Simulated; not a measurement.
# PdPt2, r2SCAN: a self-consistent calculation at fixed positions

Program: an electronic-structure code (development build), plane waves with its own PAW datasets. The cell is a known structure type with other elements put in, then strained and with its atoms displaced. It was generated, and needn't be a real material.

## Input

Lengths are in Å, energies in eV and positions fractional. Keys for the starting density, mixing and convergence are left out.

```yaml
crystal:
  lattice:
    - [-0.044767, 0.016358, 3.805204]
    - [2.755679, -0.002376, -0.031423]
    - [1.396662, 4.126613, -1.901103]
  atoms:
    - { symbol: Pd, position: [0.980601, 0.000144, 0.962517] }
    - { symbol: Pt, position: [0.339049, 0.639978, 0.724262] }
    - { symbol: Pt, position: [0.626929, 0.339991, 0.285943] }
kpoints:
  mp_grid: { grid: [5, 7, 4], shift: [0.0, 0.0, 0.0] }
magnetization:
  spin_polarized: false
scf:
  occupations: { method: fermi_dirac }
  lower_state_search: "off"
hamiltonian:
  pseudopotentials: { kind: paw }
  xc: r2scan
basis:
  ecutwfc: 500
```

## Result

- Free energy: -32057.9709 eV per cell, -10685.9903 eV per atom (its zero depends on the PAW datasets)
- Energy extrapolated to zero smearing: -32057.9088 eV per cell
- Valence electrons: 54
- k-points at the start of the run: 71
- Spin: not polarised

Electrons near each atom are the smooth valence density's integral over a sphere (radii in Å: Pd 1.40, Pt 1.40). The spheres may overlap, only waves up to 11 Å⁻¹ are summed, and the values aren't ionic charges.

| Atom | Electrons |
|---|---|
| Pd 1 | 17.77 |
| Pt 2 | 17.40 |
| Pt 3 | 17.26 |

Long-wave Fourier components of the smooth valence density, as its integral over the cell times exp(-iG·r), in electrons:

| h k l | d, Å | Re | Im |
|---|---|---|---|
| 0 0 1 | 4.136 | 8.52 | 3.46 |
| 1 0 0 | 3.467 | -2.23 | -0.04 |
| 1 0 -1 | 3.445 | -2.97 | -3.67 |
| 0 1 0 | 2.615 | -0.78 | -0.72 |
| 0 1 1 | 2.613 | -2.82 | 2.01 |
| 1 -1 -1 | 2.256 | 24.0 | 0.18 |
| 1 0 1 | 2.241 | 21.7 | 4.06 |
| 1 0 -2 | 2.224 | 21.0 | -0.70 |
| 1 1 0 | 2.207 | 23.2 | 3.55 |
| 0 0 2 | 2.068 | -5.65 | 4.37 |
| 1 -1 0 | 1.986 | 3.90 | 0.76 |
| 1 -1 -2 | 1.976 | 5.52 | -2.63 |
| 0 1 -1 | 1.950 | 18.0 | -0.62 |
| 1 1 1 | 1.950 | 4.87 | 2.24 |

This state isn't known to be the ground state.
